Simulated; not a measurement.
# ScRh3, PBE with spin-orbit coupling: a self-consistent calculation at fixed positions

Program: an electronic-structure code (development build), plane waves with its own PAW datasets. The cell is a known structure type with other elements put in, then strained and with its atoms displaced. It was generated, and needn't be a real material.

## Input

Lengths are in Å, energies in eV and positions fractional. Keys for the starting density, mixing and convergence are left out.

```yaml
crystal:
  lattice:
    - [3.872623, -0.05617, -0.014635]
    - [-0.05617, 3.690052, -0.000432]
    - [-0.014635, -0.000432, 3.881732]
  atoms:
    - { symbol: Sc, position: [0.982235, 0.99359, 0.00938] }
    - { symbol: Rh, position: [0.011093, 0.510279, 0.501258] }
    - { symbol: Rh, position: [0.490883, 0.003958, 0.504804] }
    - { symbol: Rh, position: [0.513805, 0.492806, 0.995845] }
kpoints:
  mp_grid: { grid: [5, 5, 5], shift: [0.5, 0.0, 0.0] }
magnetization:
  noncollinear: true
  spin_orbit: true
scf:
  occupations: { method: fermi_dirac }
hamiltonian:
  pseudopotentials: { kind: paw_fr }
  xc: pbe
basis:
  ecutwfc: 420
```

## Result

- Free energy: -21351.9580 eV per cell, -5337.9895 eV per atom (its zero depends on the PAW datasets)
- Energy extrapolated to zero smearing: -21351.8971 eV per cell
- Valence electrons: 62
- k-points at the start of the run: 63
- Spin: spinor wavefunctions, with every site's spin moment under 0.01 μB

Electrons near each atom are the smooth valence density's integral over a sphere (radii in Å: Sc 1.40, Rh 1.40). The spheres may overlap, only waves up to 11 Å⁻¹ are summed, and the values aren't ionic charges.

| Atom | Electrons |
|---|---|
| Sc 1 | 10.15 |
| Rh 2 | 16.55 |
| Rh 3 | 16.55 |
| Rh 4 | 16.55 |

Long-wave Fourier components of the smooth valence density, as the integral over the cell of the density times exp(-iG·r), in electrons:

| h k l | d, Å | Re | Im |
|---|---|---|---|
| 0 0 1 | 3.882 | -5.05 | 0.36 |
| 1 0 0 | 3.871 | -5.04 | 0.36 |
| 0 1 0 | 3.689 | -4.90 | 0.24 |
| 1 0 -1 | 2.752 | -4.07 | 3.62 |
| 1 0 1 | 2.731 | -3.97 | 1.95 |
| 1 -1 0 | 2.711 | -4.03 | -1.62 |
| 0 1 -1 | 2.675 | -3.96 | -0.21 |
| 0 1 1 | 2.673 | -3.90 | -0.96 |
| 1 1 0 | 2.632 | -3.83 | 1.43 |
| 1 -1 -1 | 2.228 | 27.8 | 0.28 |
| 1 -1 1 | 2.217 | 27.7 | -0.46 |
| 1 1 -1 | 2.184 | 27.0 | -0.04 |
| 1 1 1 | 2.173 | 26.9 | -0.75 |
| 0 0 2 | 1.941 | 22.9 | -0.60 |

This state isn't known to be the ground state.
